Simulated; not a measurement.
# F11CaZr2Cd, PBEsol: a self-consistent calculation at fixed positions

Program: an electronic-structure code (development build), plane waves with its own PAW datasets. The cell is a known structure type with other elements put in, at an estimated volume. It was generated, and needn't be a real material.

## Input

Lengths are in Å, energies in eV and positions fractional. Keys for the starting density, mixing and convergence are left out.

```yaml
crystal:
  lattice:
    - [7.925965, 0.0, 0.0]
    - [-0.666963, 5.746807, 0.0]
    - [-2.177138, -1.912209, 5.161611]
  atoms:
    - { symbol: F, position: [0.3462, 0.7313, 0.6012] }
    - { symbol: F, position: [0.6538, 0.2687, 0.3988] }
    - { symbol: F, position: [0.0108, 0.3366, 0.3448] }
    - { symbol: F, position: [0.9892, 0.6634, 0.6552] }
    - { symbol: Ca, position: [0.0, 0.0, 0.0] }
    - { symbol: F, position: [0.5, 0.5, 0.0] }
    - { symbol: F, position: [0.3136, 0.222, 0.519] }
    - { symbol: F, position: [0.6864, 0.778, 0.481] }
    - { symbol: Zr, position: [0.2311, 0.5042, 0.7359] }
    - { symbol: Zr, position: [0.7689, 0.4958, 0.2641] }
    - { symbol: F, position: [0.1106, 0.2627, 0.8416] }
    - { symbol: F, position: [0.8894, 0.7373, 0.1584] }
    - { symbol: F, position: [0.7144, 0.204, 0.9431] }
    - { symbol: F, position: [0.2856, 0.796, 0.0569] }
    - { symbol: Cd, position: [0.5, 0.0, 0.5] }
kpoints:
  mp_grid: { grid: [3, 4, 4], shift: [0.5, 0.0, 0.5] }
magnetization:
  spin_polarized: false
scf:
  occupations: { method: fermi_dirac }
  lower_state_search: "off"
hamiltonian:
  pseudopotentials: { kind: paw }
  xc: pbesol
basis:
  ecutwfc: 420
```

## Result

- Free energy: -27059.1460 eV per cell, -1803.9431 eV per atom (its zero depends on the PAW datasets)
- Energy extrapolated to zero smearing: -27059.0483 eV per cell
- Valence electrons: 131
- k-points at the start of the run: 24
- Spin: not polarised

Electrons near each atom are the smooth valence density's integral over a sphere (radii in Å: F 0.96, Ca 1.40, Zr 1.40, Cd 1.40). The spheres may overlap, only waves up to 11 Å⁻¹ are summed, and the values aren't ionic charges.

| Atom | Electrons |
|---|---|
| F 1 | 6.73 |
| F 2 | 6.73 |
| F 3 | 6.75 |
| F 4 | 6.75 |
| Ca 5 | 8.39 |
| F 6 | 6.73 |
| F 7 | 6.73 |
| F 8 | 6.73 |
| Zr 9 | 10.44 |
| Zr 10 | 10.44 |
| F 11 | 6.75 |
| F 12 | 6.75 |
| F 13 | 6.72 |
| F 14 | 6.72 |
| Cd 15 | 18.78 |

Long-wave Fourier components of the smooth valence density, as its integral over the cell times exp(-iG·r), in electrons:

| h k l | d, Å | Re | Im |
|---|---|---|---|
| 1 0 0 | 7.148 | -6.30 | 0.00 |
| 1 0 -1 | 5.393 | -2.76 | 0.00 |
| 0 1 0 | 5.389 | -2.89 | 0.00 |
| 0 0 1 | 5.162 | -15.9 | 0.00 |
| 1 -1 0 | 4.918 | -15.6 | 0.00 |
| 0 1 -1 | 4.613 | -8.01 | 0.00 |
| 1 1 -1 | 4.207 | 57.2 | 0.00 |
| 1 1 0 | 3.873 | -9.96 | 0.00 |
| 2 0 -1 | 3.769 | -11.4 | 0.00 |
| 1 -1 1 | 3.612 | 3.06 | 0.00 |
| 2 0 0 | 3.574 | 4.41 | 0.00 |
| 1 0 1 | 3.539 | 43.2 | 0.00 |
| 1 -1 -1 | 3.511 | 36.9 | 0.00 |
| 2 -1 0 | 3.382 | 37.5 | 0.00 |

This state isn't known to be the ground state.
